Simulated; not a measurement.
# PdRb2Cl5, revPBE: a self-consistent calculation at fixed positions

Program: an electronic-structure code (development build), plane waves with its own PAW datasets. The cell is a crystal's, with a point defect. It was generated, and needn't be a real material.

## Input

Lengths are in Å, energies in eV and positions fractional. Keys for the starting density, mixing and convergence are left out.

```yaml
crystal:
  lattice:
    - [-0.106554, 5.107679, 4.999989]
    - [5.022218, -0.088467, 4.981903]
    - [4.930656, 4.998029, 0.003096]
  atoms:
    - { symbol: Pd, position: [0.988391, 0.006364, 0.947896] }
    - { symbol: Rb, position: [0.2593, 0.216253, 0.288319] }
    - { symbol: Rb, position: [0.736414, 0.73585, 0.71554] }
    - { symbol: Cl, position: [0.249236, 0.760579, 0.218631] }
    - { symbol: Cl, position: [0.222648, 0.765371, 0.752569] }
    - { symbol: Cl, position: [0.746829, 0.258899, 0.749385] }
    - { symbol: Cl, position: [0.305053, 0.210922, 0.768496] }
    - { symbol: Cl, position: [0.778464, 0.757613, 0.198577] }
kpoints:
  mp_grid: { grid: [3, 3, 3], shift: [0.0, 0.5, 0.5] }
magnetization:
  spin_polarized: false
scf:
  occupations: { method: fermi_dirac }
  lower_state_search: "off"
hamiltonian:
  pseudopotentials: { kind: paw }
  xc: revpbe
basis:
  ecutwfc: 420
```

## Result

- Free energy: -18942.1257 eV per cell, -2367.7657 eV per atom (its zero depends on the PAW datasets)
- Energy extrapolated to zero smearing: -18942.0495 eV per cell
- Valence electrons: 71
- k-points at the start of the run: 14
- Spin: not polarised

Electrons near each atom are the smooth valence density's integral over a sphere (radii in Å: Pd 1.40, Rb 1.40, Cl 1.28). The spheres may overlap, only waves up to 11 Å⁻¹ are summed, and the values aren't ionic charges.

| Atom | Electrons |
|---|---|
| Pd 1 | 17.29 |
| Rb 2 | 7.45 |
| Rb 3 | 7.45 |
| Cl 4 | 6.13 |
| Cl 5 | 6.27 |
| Cl 6 | 6.25 |
| Cl 7 | 6.14 |
| Cl 8 | 6.22 |

Long-wave Fourier components of the smooth valence density, as its integral over the cell times exp(-iG·r), in electrons:

| h k l | d, Å | Re | Im |
|---|---|---|---|
| 1 0 0 | 5.906 | 14.6 | -4.67 |
| 0 1 0 | 5.878 | 18.9 | 5.65 |
| 1 1 1 | 5.744 | 16.7 | 11.9 |
| 0 0 1 | 5.739 | 15.4 | 11.4 |
| 1 0 1 | 5.094 | 6.29 | 3.80 |
| 0 1 1 | 5.027 | 18.3 | 5.82 |
| 1 1 0 | 4.989 | 7.79 | 0.06 |
| 1 -1 0 | 3.650 | 18.1 | -4.81 |
| 2 1 1 | 3.572 | 8.71 | 10.2 |
| 0 1 -1 | 3.557 | 9.25 | -2.01 |
| 1 0 -1 | 3.546 | 18.7 | -1.50 |
| 1 2 1 | 3.536 | 17.3 | 6.82 |
| 1 1 2 | 3.510 | 14.0 | 8.34 |
| 2 0 1 | 3.100 | 11.7 | 2.99 |

This state isn't known to be the ground state.
